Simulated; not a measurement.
# I2Pd2Se2, a composed functional: a self-consistent calculation at fixed positions

Program: an electronic-structure code (development build), plane waves with its own PAW datasets. The cell is a known structure type with other elements put in, at an estimated volume. It was generated, and needn't be a real material.

## Input

Lengths are in Å, energies in eV and positions fractional. Keys for the starting density, mixing and convergence are left out.

```yaml
crystal:
  lattice:
    - [3.565896, 4.292512, 0.0]
    - [3.565896, -4.292512, 0.0]
    - [0.0, 0.0, -6.830196]
  atoms:
    - { symbol: I, position: [0.3721, 0.6279, 0.75] }
    - { symbol: I, position: [0.6279, 0.3721, 0.25] }
    - { symbol: Pd, position: [0.0, 0.0, 0.0] }
    - { symbol: Pd, position: [0.0, 0.0, 0.5] }
    - { symbol: Se, position: [0.8036, 0.1964, 0.75] }
    - { symbol: Se, position: [0.1964, 0.8036, 0.25] }
kpoints:
  mp_grid: { grid: [2, 2, 2], shift: [0, 0, 0] }
magnetization:
  spin_polarized: false
scf:
  occupations: { method: gaussian, width: 0.1715 }
hamiltonian:
  pseudopotentials: { kind: paw }
  xc:
    exchange: pbe
    correlation: pbe
    exx: { coeff: 0.319, omega: 0.202 }
basis:
  ecutwfc: 420
```

## Result

The hybrid ran on the mesh above. Its free energy and density were then corrected to a 4×4×3 mesh, by adding the change that a PBE run showed between the two meshes.

- Free energy: -39928.3661 eV per cell, -6654.7277 eV per atom (its zero depends on the PAW datasets)
- Valence electrons: 102
- k-points at the start of the run: 6
- Spin: not polarised

Electrons near each atom are the smooth valence density's integral over a sphere (radii in Å: I 1.40, Pd 1.40, Se 1.40). The spheres may overlap, only waves up to 11 Å⁻¹ are summed, and the values aren't ionic charges.

| Atom | Electrons |
|---|---|
| I 1 | 14.93 |
| I 2 | 14.93 |
| Pd 3 | 17.09 |
| Pd 4 | 17.09 |
| Se 5 | 14.89 |
| Se 6 | 14.89 |

Long-wave Fourier components of the smooth valence density, as its integral over the cell times exp(-iG·r), in electrons:

| h k l | d, Å | Re | Im |
|---|---|---|---|
| 0 1 0 | 5.486 | 20.5 | 0.00 |
| 1 0 0 | 5.486 | 20.5 | 0.00 |
| 1 -1 0 | 4.293 | 7.37 | 0.00 |
| 0 1 1 | 4.277 | 5.96 | 0.00 |
| 0 1 -1 | 4.277 | -5.96 | 0.00 |
| 1 0 1 | 4.277 | -5.96 | 0.00 |
| 1 0 -1 | 4.277 | 5.96 | 0.00 |
| 1 -1 1 | 3.634 | -38.4 | 0.00 |
| 1 -1 -1 | 3.634 | 38.4 | 0.00 |
| 1 1 0 | 3.566 | 73.2 | 0.00 |
| 0 0 2 | 3.415 | -20.1 | 0.00 |
| 0 1 2 | 2.899 | 29.1 | 0.00 |
| 0 1 -2 | 2.899 | 29.1 | 0.00 |
| 1 0 2 | 2.899 | 29.1 | 0.00 |

This state isn't known to be the ground state.
